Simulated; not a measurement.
# Mg2Ti2O6, PBE: a self-consistent calculation at fixed positions

Program: an electronic-structure code (development build), plane waves with its own PAW datasets. The cell is strained, with displaced atoms. It was generated, and needn't be a real material.

## Input

Lengths are in Å, energies in eV and positions fractional. Keys for the starting density, mixing and convergence are left out.

```yaml
crystal:
  lattice:
    - [5.033481, -0.012061, -0.05659]
    - [-2.527186, 4.410982, 0.051162]
    - [-2.572091, 1.498549, 4.694322]
  atoms:
    - { symbol: Mg, position: [0.350734, 0.647829, 0.061958] }
    - { symbol: Mg, position: [0.635727, 0.354692, 0.932317] }
    - { symbol: Ti, position: [0.141179, 0.860631, 0.435745] }
    - { symbol: Ti, position: [0.858006, 0.153766, 0.557012] }
    - { symbol: O, position: [0.560853, 0.774502, 0.73801] }
    - { symbol: O, position: [0.229601, 0.037353, 0.746532] }
    - { symbol: O, position: [0.94092, 0.432847, 0.728089] }
    - { symbol: O, position: [0.438003, 0.22639, 0.270534] }
    - { symbol: O, position: [0.778219, 0.952719, 0.261134] }
    - { symbol: O, position: [0.050252, 0.553242, 0.263495] }
kpoints:
  mp_grid: { grid: [4, 4, 4], shift: [0.0, 0.0, 0.0] }
magnetization:
  spin_polarized: false
scf:
  occupations: { method: fermi_dirac }
  lower_state_search: "off"
hamiltonian:
  pseudopotentials: { kind: paw }
  xc: pbe
basis:
  ecutwfc: 420
```

## Result

- Free energy: -12266.0867 eV per cell, -1226.6087 eV per atom (its zero depends on the PAW datasets)
- Energy extrapolated to zero smearing: -12266.0867 eV per cell
- Valence electrons: 80
- k-points at the start of the run: 36
- Spin: not polarised

Electrons near each atom are the smooth valence density's integral over a sphere (radii in Å: Mg 1.40, Ti 1.40, O 0.95). The spheres may overlap, only waves up to 11 Å⁻¹ are summed, and the values aren't ionic charges.

| Atom | Electrons |
|---|---|
| Mg 1 | 9.60 |
| Mg 2 | 9.54 |
| Ti 3 | 12.11 |
| Ti 4 | 12.06 |
| O 5 | 5.76 |
| O 6 | 5.78 |
| O 7 | 5.77 |
| O 8 | 5.79 |
| O 9 | 5.80 |
| O 10 | 5.76 |

Long-wave Fourier components of the smooth valence density, as the integral over the cell of the density times exp(-iG·r), in electrons:

| h k l | d, Å | Re | Im |
|---|---|---|---|
| 0 0 1 | 4.657 | -4.79 | -0.08 |
| 1 -1 -1 | 4.208 | 2.20 | 0.50 |
| 0 1 0 | 4.189 | 2.91 | -0.49 |
| 1 0 0 | 4.146 | 2.80 | -0.20 |
| 0 1 1 | 3.743 | -11.3 | 0.75 |
| 1 0 -1 | 3.723 | -11.9 | 0.18 |
| 1 -1 0 | 3.670 | -11.2 | -0.42 |
| 1 -1 -2 | 2.764 | -21.4 | -0.98 |
| 0 1 -1 | 2.723 | -19.8 | 1.08 |
| 1 0 1 | 2.708 | -21.3 | -1.59 |
| 1 -2 -1 | 2.541 | 13.7 | 2.13 |
| 1 1 0 | 2.531 | 14.5 | -0.52 |
| 2 -1 -1 | 2.516 | 13.9 | 1.37 |
| 0 1 2 | 2.371 | -0.08 | 0.79 |

This state isn't known to be the ground state.
